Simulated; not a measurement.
# GdF3, a composed functional: a self-consistent calculation at fixed positions

Program: an electronic-structure code (development build), plane waves with its own PAW datasets. The system is an isolated atom, molecule or cluster in a periodic box.

## Input

Lengths are in Å, energies in eV and positions fractional. Keys for the starting density, mixing and convergence are left out.

```yaml
crystal:
  lattice:
    - [15.069819, 0.0, 0.0]
    - [0.0, 13.05286, 0.0]
    - [0.0, 0.0, 15.012665]
  atoms:
    - { symbol: Gd, position: [0.513962134, 0.505097539, 0.509748681], spin: 7 }
    - { symbol: F, position: [0.376720956, 0.565067222, 0.536396771] }
    - { symbol: F, position: [0.54863481, 0.434932778, 0.378155158] }
    - { symbol: F, position: [0.623279044, 0.512808175, 0.621844842] }
kpoints:
  mp_grid: { grid: [1, 1, 1], shift: [0.0, 0.0, 0.0] }
magnetization:
  spin_polarized: true
scf:
  occupations: { method: fermi_dirac, width: 0.0156 }
hamiltonian:
  pseudopotentials: { kind: paw }
  xc: { exchange: r2scan, correlation: pbe }
basis:
  ecutwfc: 500
```

## Result

- Free energy: -11776.9910 eV per cell, -2944.2477 eV per atom (its zero depends on the PAW datasets)
- Energy extrapolated to zero smearing: -11776.9910 eV per cell
- Valence electrons: 39
- k-points at the start of the run: 1
- Spin: collinear
- Total spin moment of the cell: about 7.0 μB

Electrons near each atom are the smooth valence density's integral over a sphere (radii in Å: Gd 1.40, F 0.96). The spheres may overlap, only waves up to 11 Å⁻¹ are summed, and the values aren't ionic charges. The spin moments are the program's own, from other spheres that don't overlap.

| Atom | Electrons | Spin moment, μB |
|---|---|---|
| Gd 1 | 15.46 | 6.86 |
| F 2 | 6.69 | -0.01 |
| F 3 | 6.69 | -0.01 |
| F 4 | 6.67 | -0.02 |

Long-wave Fourier components of the smooth valence density, as its integral over the cell times exp(-iG·r), in electrons:

| h k l | d, Å | Re | Im |
|---|---|---|---|
| 1 0 0 | 15.070 | -33.7 | 3.66 |
| 0 0 1 | 15.013 | -34.0 | 2.69 |
| 0 1 0 | 13.053 | -37.0 | 1.11 |
| 1 0 1 | 10.636 | 28.6 | -2.63 |
| 1 0 -1 | 10.636 | 30.5 | -0.73 |
| 1 1 0 | 9.866 | 34.5 | -4.04 |
| 1 -1 0 | 9.866 | 29.5 | -3.58 |
| 0 1 1 | 9.850 | 29.1 | -4.55 |
| 0 1 -1 | 9.850 | 35.4 | 1.24 |
| 1 1 1 | 8.245 | -26.5 | 3.50 |
| 1 1 -1 | 8.245 | -34.3 | 1.94 |
| 1 -1 1 | 8.245 | -27.4 | 2.73 |
| 1 -1 -1 | 8.245 | -24.3 | -0.54 |
| 2 0 0 | 7.535 | 21.0 | -6.76 |

This state isn't known to be the ground state.
